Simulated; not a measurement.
# Si8C4B, PBE: a self-consistent calculation at fixed positions

Program: an electronic-structure code (development build), plane waves with its own PAW datasets. The cell is a crystal's, with a point defect. It was generated, and needn't be a real material.

## Input

Lengths are in Å, energies in eV and positions fractional. Keys for the starting density, mixing and convergence are left out.

```yaml
crystal:
  lattice:
    - [2.942234, 2.958629, 0.03739]
    - [4.346109, -1.458064, -3.609522]
    - [-4.349913, 1.370549, -3.57833]
  atoms:
    - { symbol: Si, position: [0.510093, 0.154753, 0.159671] }
    - { symbol: Si, position: [0.999524, 0.661249, 0.657465] }
    - { symbol: Si, position: [0.252685, 0.916895, 0.429182] }
    - { symbol: Si, position: [0.751462, 0.411312, 0.909537] }
    - { symbol: Si, position: [0.988114, 0.348277, 0.334722] }
    - { symbol: Si, position: [0.48354, 0.853715, 0.832028] }
    - { symbol: Si, position: [0.237022, 0.587016, 0.088316] }
    - { symbol: Si, position: [0.750107, 0.086271, 0.58738] }
    - { symbol: C, position: [0.007334, 0.00263, 0.002144] }
    - { symbol: C, position: [0.501861, 0.502927, 0.493593] }
    - { symbol: C, position: [0.747661, 0.758612, 0.253703] }
    - { symbol: C, position: [0.239228, 0.257511, 0.748763] }
    - { symbol: B, position: [0.42516, 0.852225, 0.184592] }
kpoints:
  mp_grid: { grid: [5, 4, 4], shift: [0.0, 0.5, 0.5] }
magnetization:
  spin_polarized: false
scf:
  occupations: { method: fermi_dirac }
  lower_state_search: "off"
hamiltonian:
  pseudopotentials: { kind: paw }
  xc: pbe
basis:
  ecutwfc: 420
```

## Result

- Free energy: -6222.1503 eV per cell, -478.6269 eV per atom (its zero depends on the PAW datasets)
- Energy extrapolated to zero smearing: -6222.0774 eV per cell
- Valence electrons: 51
- k-points at the start of the run: 40
- Spin: not polarised

Electrons near each atom are the smooth valence density's integral over a sphere (radii in Å: Si 1.40, C 1.06, B 1.15). The spheres may overlap, only waves up to 11 Å⁻¹ are summed, and the values aren't ionic charges.

| Atom | Electrons |
|---|---|
| Si 1 | 4.22 |
| Si 2 | 3.97 |
| Si 3 | 4.55 |
| Si 4 | 3.93 |
| Si 5 | 3.96 |
| Si 6 | 4.15 |
| Si 7 | 4.25 |
| Si 8 | 4.02 |
| C 9 | 3.75 |
| C 10 | 3.60 |
| C 11 | 4.37 |
| C 12 | 3.61 |
| B 13 | 5.02 |

Long-wave Fourier components of the smooth valence density, as its integral over the cell times exp(-iG·r), in electrons:

| h k l | d, Å | Re | Im |
|---|---|---|---|
| 0 1 0 | 5.438 | 1.68 | 1.89 |
| 0 0 1 | 5.349 | 0.57 | -2.10 |
| 0 1 -1 | 4.080 | -1.11 | 1.23 |
| 1 0 0 | 3.723 | -1.46 | -0.85 |
| 1 1 -1 | 3.706 | 1.23 | -0.96 |
| 1 0 -1 | 3.636 | -0.22 | -2.24 |
| 0 1 1 | 3.593 | 6.83 | -0.69 |
| 1 1 0 | 3.580 | -0.54 | -2.01 |
| 1 -1 0 | 2.732 | 3.39 | 0.85 |
| 0 2 0 | 2.719 | -0.07 | 1.62 |
| 1 1 -2 | 2.697 | 6.14 | 0.51 |
| 1 2 -1 | 2.696 | 6.17 | 0.04 |
| 1 0 1 | 2.686 | 4.45 | 0.93 |
| 0 0 2 | 2.675 | -0.88 | -0.87 |

This state isn't known to be the ground state.
